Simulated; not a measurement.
# Ba2PdO3, a composed functional: a self-consistent calculation at fixed positions

Program: an electronic-structure code (development build), plane waves with its own PAW datasets. The cell matches entry 1000071 of the Crystallography Open Database, at 0.982 times its volume per atom.

## Input

Lengths are in Å, energies in eV and positions fractional. Keys for the starting density, mixing and convergence are left out.

```yaml
crystal:
  lattice:
    - [-6.62648383, 2.02745062, 1.90630051]
    - [6.62648383, -2.02745062, 1.90630051]
    - [6.62648383, 2.02745062, -1.90630051]
  atoms:
    - { symbol: Ba, position: [0.0, 0.3539, 0.3539], spin: 0.0 }
    - { symbol: Ba, position: [0.0, 0.6461, 0.6461], spin: 0.0 }
    - { symbol: Pd, position: [0.0, 0.0, 0.0], spin: 1.0 }
    - { symbol: O, position: [0.5, 0.0, 0.5], spin: 0.0 }
    - { symbol: O, position: [0.0, 0.1519, 0.1519], spin: 0.0 }
    - { symbol: O, position: [0.0, 0.8481, 0.8481], spin: 0.0 }
kpoints:
  mp_grid: { grid: [4, 3, 3], shift: [0, 0, 0] }
magnetization:
  spin_polarized: true
scf:
  occupations: { method: fermi_dirac, width: 0.0581 }
hamiltonian:
  pseudopotentials: { kind: paw }
  xc:
    exchange: pbe
    correlation: pbe
    exx: { coeff: 0.298, omega: 0.314 }
basis:
  ecutwfc: 420
```

## Result

The hybrid ran on the mesh above. Its free energy and density were then corrected to a 6×5×5 mesh, by adding the change that a PBE run showed between the two meshes.

- Free energy: -20592.2818 eV per cell, -3432.0470 eV per atom (its zero depends on the PAW datasets)
- Valence electrons: 56
- k-points at the start of the run: 19
- Spin: collinear, with every site's spin moment under 0.01 μB

Electrons near each atom are the smooth valence density's integral over a sphere (radii in Å: Ba 1.40, Pd 1.40, O 0.95). The spheres may overlap, only waves up to 11 Å⁻¹ are summed, and the values aren't ionic charges.

| Atom | Electrons |
|---|---|
| Ba 1 | 7.42 |
| Ba 2 | 7.42 |
| Pd 3 | 17.65 |
| O 4 | 5.73 |
| O 5 | 5.67 |
| O 6 | 5.67 |

Long-wave Fourier components of the smooth valence density, as its integral over the cell times exp(-iG·r), in electrons:

| h k l | d, Å | Re | Im |
|---|---|---|---|
| 1 -1 -1 | 6.627 | 14.1 | 0.00 |
| 0 0 1 | 3.877 | 8.30 | 0.00 |
| 1 -1 0 | 3.877 | 8.30 | 0.00 |
| 0 1 0 | 3.664 | 18.4 | 0.00 |
| 1 0 -1 | 3.664 | 18.4 | 0.00 |
| 2 -2 -2 | 3.313 | 2.51 | 0.00 |
| 1 -1 -2 | 2.987 | 4.57 | 0.00 |
| 2 -2 -1 | 2.987 | 4.57 | 0.00 |
| 1 -2 -1 | 2.886 | 12.9 | 0.00 |
| 2 -1 -2 | 2.886 | 12.9 | 0.00 |
| 0 1 -1 | 2.778 | 21.1 | 0.00 |
| 1 0 0 | 2.778 | 21.1 | 0.00 |
| 0 1 1 | 2.562 | 1.95 | 0.00 |
| 1 0 -2 | 2.562 | 1.95 | 0.00 |

This state isn't known to be the ground state.
